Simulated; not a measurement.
# Cu2H2, HSE06: a self-consistent calculation at fixed positions

Program: an electronic-structure code (development build), plane waves with its own PAW datasets. The cell is strained, with displaced atoms. It was generated, and needn't be a real material.

## Input

Lengths are in Å, energies in eV and positions fractional. Keys for the starting density, mixing and convergence are left out.

```yaml
crystal:
  lattice:
    - [1.476542, 2.543712, 0.004224]
    - [-1.456369, 2.532065, 0.027007]
    - [-0.036336, 0.028758, 4.668433]
  atoms:
    - { symbol: Cu, position: [0.351534, 0.31486, 0.994114], spin: 1.0 }
    - { symbol: Cu, position: [0.675386, 0.655606, 0.502766], spin: 1.0 }
    - { symbol: H, position: [0.322991, 0.34927, 0.391266] }
    - { symbol: H, position: [0.655409, 0.695204, 0.889612] }
kpoints:
  mp_grid: { grid: [4, 4, 2], shift: [0, 0, 0] }
magnetization:
  spin_polarized: true
scf:
  occupations: { method: fermi_dirac }
hamiltonian:
  pseudopotentials: { kind: paw }
  xc: hse06
basis:
  ecutwfc: 420
```

## Result

The hybrid ran on the mesh above. Its free energy and density were then corrected to a 7×7×4 mesh, by adding the change that a PBE run showed between the two meshes.

- Free energy: -13279.8507 eV per cell, -3319.9627 eV per atom (its zero depends on the PAW datasets)
- Valence electrons: 40
- k-points at the start of the run: 20
- Spin: collinear, with every site's spin moment under 0.01 μB

Electrons near each atom are the smooth valence density's integral over a sphere (radii in Å: Cu 1.40, H 0.66). The spheres may overlap, only waves up to 11 Å⁻¹ are summed, and the values aren't ionic charges.

| Atom | Electrons |
|---|---|
| Cu 1 | 18.55 |
| Cu 2 | 18.54 |
| H 3 | 0.72 |
| H 4 | 0.73 |

Long-wave Fourier components of the smooth valence density, as the integral over the cell of the density times exp(-iG·r), in electrons:

| h k l | d, Å | Re | Im |
|---|---|---|---|
| 0 0 1 | 4.668 | -0.02 | 0.93 |
| 1 0 0 | 2.548 | -14.7 | 1.16 |
| 1 1 0 | 2.538 | -13.9 | -0.07 |
| 0 1 0 | 2.530 | -13.3 | -1.12 |
| 0 0 2 | 2.334 | 25.7 | 1.57 |
| 1 0 -1 | 2.244 | -1.46 | -20.0 |
| 0 1 1 | 2.243 | 1.82 | -21.3 |
| 1 1 1 | 2.241 | 0.11 | 20.6 |
| 1 0 1 | 2.230 | -2.22 | -20.7 |
| 1 1 -1 | 2.218 | -0.56 | 21.2 |
| 0 1 -1 | 2.206 | 2.44 | -20.6 |
| 0 1 2 | 1.733 | -8.81 | -1.28 |
| 1 1 2 | 1.729 | -11.0 | -0.64 |
| 1 0 -2 | 1.727 | -11.6 | 1.52 |

This state isn't known to be the ground state.
